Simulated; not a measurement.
# CdCN2, r2SCAN: a self-consistent calculation at fixed positions

Program: an electronic-structure code (development build), plane waves with its own PAW datasets. The cell matches entry 7222161 of the Crystallography Open Database, at 1.032 times its volume per atom.

## Input

Lengths are in Å, energies in eV and positions fractional. Keys for the starting density, mixing and convergence are left out.

```yaml
crystal:
  lattice:
    - [3.568747, 0.0, 0.0]
    - [-1.784374, 3.09063, 0.0]
    - [0.0, -2.060417, 4.902702]
  atoms:
    - { symbol: Cd, position: [0.0, 0.0, 0.0] }
    - { symbol: C, position: [0.5, 0.0, 0.5] }
    - { symbol: "N", position: [0.4175, 0.835, 0.2525] }
    - { symbol: "N", position: [0.5825, 0.165, 0.7475] }
kpoints:
  mp_grid: { grid: [6, 6, 4], shift: [0.0, 0.5, 0.5] }
magnetization:
  spin_polarized: false
scf:
  occupations: { method: fermi_dirac }
  lower_state_search: "off"
hamiltonian:
  pseudopotentials: { kind: paw }
  xc: r2scan
basis:
  ecutwfc: 500
```

## Result

- Free energy: -9289.5206 eV per cell, -2322.3802 eV per atom (its zero depends on the PAW datasets)
- Energy extrapolated to zero smearing: -9289.5206 eV per cell
- Valence electrons: 34
- k-points at the start of the run: 42
- Spin: not polarised

Electrons near each atom are the smooth valence density's integral over a sphere (radii in Å: Cd 1.40, C 1.06, N 1.02). The spheres may overlap, only waves up to 11 Å⁻¹ are summed, and the values aren't ionic charges.

| Atom | Electrons |
|---|---|
| Cd 1 | 18.58 |
| C 2 | 5.33 |
| N 3 | 5.38 |
| N 4 | 5.38 |

Long-wave Fourier components of the smooth valence density, as its integral over the cell times exp(-iG·r), in electrons:

| h k l | d, Å | Re | Im |
|---|---|---|---|
| 0 0 1 | 4.903 | 13.7 | 0.00 |
| 0 1 -1 | 3.025 | 5.30 | 0.00 |
| 1 0 0 | 3.025 | 5.30 | 0.00 |
| 1 -1 0 | 3.025 | 5.30 | 0.00 |
| 0 1 0 | 2.849 | 18.4 | 0.00 |
| 1 0 -1 | 2.849 | 18.4 | 0.00 |
| 1 -1 1 | 2.849 | 18.4 | 0.00 |
| 0 0 2 | 2.451 | 7.42 | 0.00 |
| 1 0 1 | 2.366 | 10.1 | 0.00 |
| 1 -1 -1 | 2.366 | 10.1 | 0.00 |
| 0 1 -2 | 2.366 | 10.1 | 0.00 |
| 0 1 1 | 2.131 | 12.8 | 0.00 |
| 1 0 -2 | 2.131 | 12.8 | 0.00 |
| 1 -1 2 | 2.131 | 12.8 | 0.00 |

This state isn't known to be the ground state.
